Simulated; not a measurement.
# N8, r2SCAN: a self-consistent calculation at fixed positions

Program: an electronic-structure code (development build), plane waves with its own PAW datasets. The cell is strained, with displaced atoms. It was generated, and needn't be a real material.

## Input

Lengths are in Å, energies in eV and positions fractional. Keys for the starting density, mixing and convergence are left out.

```yaml
crystal:
  lattice:
    - [5.76403008, 0.00350075, -0.0028647]
    - [0.00350075, 5.78798729, -0.00888174]
    - [-0.0028647, -0.00888174, 5.78670733]
  atoms:
    - { symbol: "N", position: [0.04615131, 0.06891652, 0.05767558] }
    - { symbol: "N", position: [0.43728817, 0.94152856, 0.56408339] }
    - { symbol: "N", position: [0.54292275, 0.44868235, 0.94459139] }
    - { symbol: "N", position: [0.93669919, 0.54669345, 0.42609673] }
    - { symbol: "N", position: [0.94654619, 0.96799921, 0.94053651] }
    - { symbol: "N", position: [0.56068649, 0.05508568, 0.4438454] }
    - { symbol: "N", position: [0.43978459, 0.55920297, 0.05436654] }
    - { symbol: "N", position: [0.06433523, 0.43429801, 0.56083464] }
kpoints:
  mp_grid: { grid: [3, 3, 3], shift: [0.5, 0.0, 0.0] }
magnetization:
  spin_polarized: false
scf:
  occupations: { method: fermi_dirac }
  lower_state_search: "off"
hamiltonian:
  pseudopotentials: { kind: paw }
  xc: r2scan
basis:
  ecutwfc: 500
```

## Result

- Free energy: -3076.5525 eV per cell, -384.5691 eV per atom (its zero depends on the PAW datasets)
- Energy extrapolated to zero smearing: -3076.5525 eV per cell
- Valence electrons: 40
- k-points at the start of the run: 14
- Spin: not polarised

Electrons near each atom are the smooth valence density's integral over a sphere (radii in Å: N 1.02). The spheres may overlap, only waves up to 11 Å⁻¹ are summed, and the values aren't ionic charges.

| Atom | Electrons |
|---|---|
| N 1 | 5.68 |
| N 2 | 5.18 |
| N 3 | 5.61 |
| N 4 | 4.99 |
| N 5 | 5.68 |
| N 6 | 5.18 |
| N 7 | 5.61 |
| N 8 | 4.99 |

Long-wave Fourier components of the smooth valence density, as its integral over the cell times exp(-iG·r), in electrons:

| h k l | d, Å | Re | Im |
|---|---|---|---|
| 0 1 0 | 5.788 | 0.05 | -1.17 |
| 0 0 1 | 5.787 | 0.35 | -0.05 |
| 1 0 0 | 5.764 | -0.01 | -0.34 |
| 0 1 -1 | 4.098 | -0.28 | -0.84 |
| 1 1 0 | 4.087 | 0.68 | -0.88 |
| 0 1 1 | 4.086 | -0.08 | 0.36 |
| 1 0 -1 | 4.086 | -0.43 | 0.34 |
| 1 0 1 | 4.082 | 0.75 | -0.62 |
| 1 -1 0 | 4.082 | 0.43 | 1.96 |
| 1 1 -1 | 3.343 | 22.8 | -0.28 |
| 1 -1 1 | 3.338 | 22.2 | 1.25 |
| 1 1 1 | 3.334 | 22.7 | 0.45 |
| 1 -1 -1 | 3.333 | 22.9 | 0.58 |
| 0 2 0 | 2.894 | 18.9 | -0.74 |

This state isn't known to be the ground state.
